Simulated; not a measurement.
# B2Tm, r2SCAN: a self-consistent calculation at fixed positions

Program: an electronic-structure code (development build), plane waves with its own PAW datasets. The cell is a slab in vacuum. It was generated, and needn't be a real material.

## Input

Lengths are in Å, energies in eV and positions fractional. Keys for the starting density, mixing and convergence are left out.

```yaml
crystal:
  lattice:
    - [3.292521, 0.0, 0.0]
    - [1.663531, -2.846582, 0.0]
    - [0.0, 0.0, 18.92382504]
  atoms:
    - { symbol: B, position: [0.329627, 0.322136, 0.45000638] }
    - { symbol: B, position: [0.669944, 0.653793, 0.44916923] }
    - { symbol: Tm, position: [0.012983, 0.970309, 0.55083077] }
kpoints:
  mp_grid: { grid: [6, 6, 1], shift: [0.0, 0.5, 0.0] }
magnetization:
  spin_polarized: false
scf:
  occupations: { method: fermi_dirac }
  lower_state_search: standard
hamiltonian:
  pseudopotentials: { kind: paw }
  xc: r2scan
efield:
  axis: 3
  dipole_correction: true
basis:
  ecutwfc: 500
```

## Result

- Free energy: -13233.3337 eV per cell, -4411.1112 eV per atom (its zero depends on the PAW datasets)
- Energy extrapolated to zero smearing: -13233.1775 eV per cell
- Valence electrons: 29
- k-points at the start of the run: 18
- Spin: not polarised

Electrons near each atom are the smooth valence density's integral over a sphere (radii in Å: B 1.15, Tm 1.40). The spheres may overlap, only waves up to 11 Å⁻¹ are summed, and the values aren't ionic charges.

| Atom | Electrons |
|---|---|
| B 1 | 2.73 |
| B 2 | 2.72 |
| Tm 3 | 21.01 |

Long-wave Fourier components of the smooth valence density, as its integral over the cell times exp(-iG·r), in electrons:

| h k l | d, Å | Re | Im |
|---|---|---|---|
| 0 0 1 | 18.924 | -27.1 | 5.26 |
| 0 0 2 | 9.462 | 22.0 | -9.69 |
| 0 0 3 | 6.308 | -14.9 | 12.8 |
| 0 0 4 | 4.731 | 7.06 | -14.2 |
| 0 0 5 | 3.785 | 0.28 | 14.1 |
| 0 0 6 | 3.154 | -6.28 | -12.6 |
| 1 1 0 | 2.858 | 14.0 | 1.51 |
| 0 1 0 | 2.847 | 13.8 | 2.74 |
| 1 0 0 | 2.843 | 14.1 | -1.25 |
| 1 1 1 | 2.826 | -13.7 | 3.65 |
| 1 1 -1 | 2.826 | -12.7 | -6.52 |
| 0 1 1 | 2.815 | -13.9 | 2.42 |
| 0 1 -1 | 2.815 | -12.1 | -7.59 |
| 1 0 1 | 2.811 | -12.9 | 6.23 |

This state isn't known to be the ground state.
